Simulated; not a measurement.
# TiBr6, B3LYP5: a self-consistent calculation at fixed positions

Program: an electronic-structure code (development build), plane waves with its own PAW datasets. The system is an isolated atom, molecule or cluster in a periodic box.

## Input

Lengths are in Å, energies in eV and positions fractional. Keys for the starting density, mixing and convergence are left out.

```yaml
crystal:
  lattice:
    - [15.825741, 0.0, 0.0]
    - [0.0, 15.825741, 0.0]
    - [0.0, 0.0, 15.825741]
  atoms:
    - { symbol: Ti, position: [0.5, 0.5, 0.5] }
    - { symbol: Br, position: [0.680291845, 0.5, 0.5] }
    - { symbol: Br, position: [0.5, 0.680291845, 0.5] }
    - { symbol: Br, position: [0.319708155, 0.5, 0.5] }
    - { symbol: Br, position: [0.5, 0.319708155, 0.5] }
    - { symbol: Br, position: [0.5, 0.5, 0.680291845] }
    - { symbol: Br, position: [0.5, 0.5, 0.319708155] }
kpoints:
  mp_grid: { grid: [1, 1, 1], shift: [0, 0, 0] }
magnetization:
  spin_polarized: false
scf:
  occupations: { method: fermi_dirac }
hamiltonian:
  pseudopotentials: { kind: paw }
  xc: b3lyp5
basis:
  ecutwfc: 420
```

## Result

- Free energy: -19245.1251 eV per cell, -2749.3036 eV per atom (its zero depends on the PAW datasets)
- Valence electrons: 54
- Spin: not polarised

Electrons near each atom are the smooth valence density's integral over a sphere (radii in Å: Ti 1.40, Br 1.40). The spheres may overlap, only waves up to 11 Å⁻¹ are summed, and the values aren't ionic charges.

| Atom | Electrons |
|---|---|
| Ti 1 | 10.09 |
| Br 2 | 5.84 |
| Br 3 | 5.84 |
| Br 4 | 5.84 |
| Br 5 | 5.84 |
| Br 6 | 5.84 |
| Br 7 | 5.84 |

Long-wave Fourier components of the smooth valence density, as its integral over the cell times exp(-iG·r), in electrons:

| h k l | d, Å | Re | Im |
|---|---|---|---|
| 0 0 1 | 15.826 | -44.5 | 0.00 |
| 0 1 0 | 15.826 | -44.5 | 0.00 |
| 1 0 0 | 15.826 | -44.5 | 0.00 |
| 0 1 1 | 11.191 | 35.5 | 0.00 |
| 0 1 -1 | 11.191 | 35.5 | 0.00 |
| 1 0 1 | 11.191 | 35.5 | 0.00 |
| 1 0 -1 | 11.191 | 35.5 | 0.00 |
| 1 1 0 | 11.191 | 35.5 | 0.00 |
| 1 -1 0 | 11.191 | 35.5 | 0.00 |
| 1 1 1 | 9.137 | -27.2 | 0.00 |
| 1 1 -1 | 9.137 | -27.1 | 0.00 |
| 1 -1 1 | 9.137 | -27.2 | 0.00 |
| 1 -1 -1 | 9.137 | -27.2 | 0.00 |
| 0 0 2 | 7.913 | 27.3 | 0.00 |

This state isn't known to be the ground state.
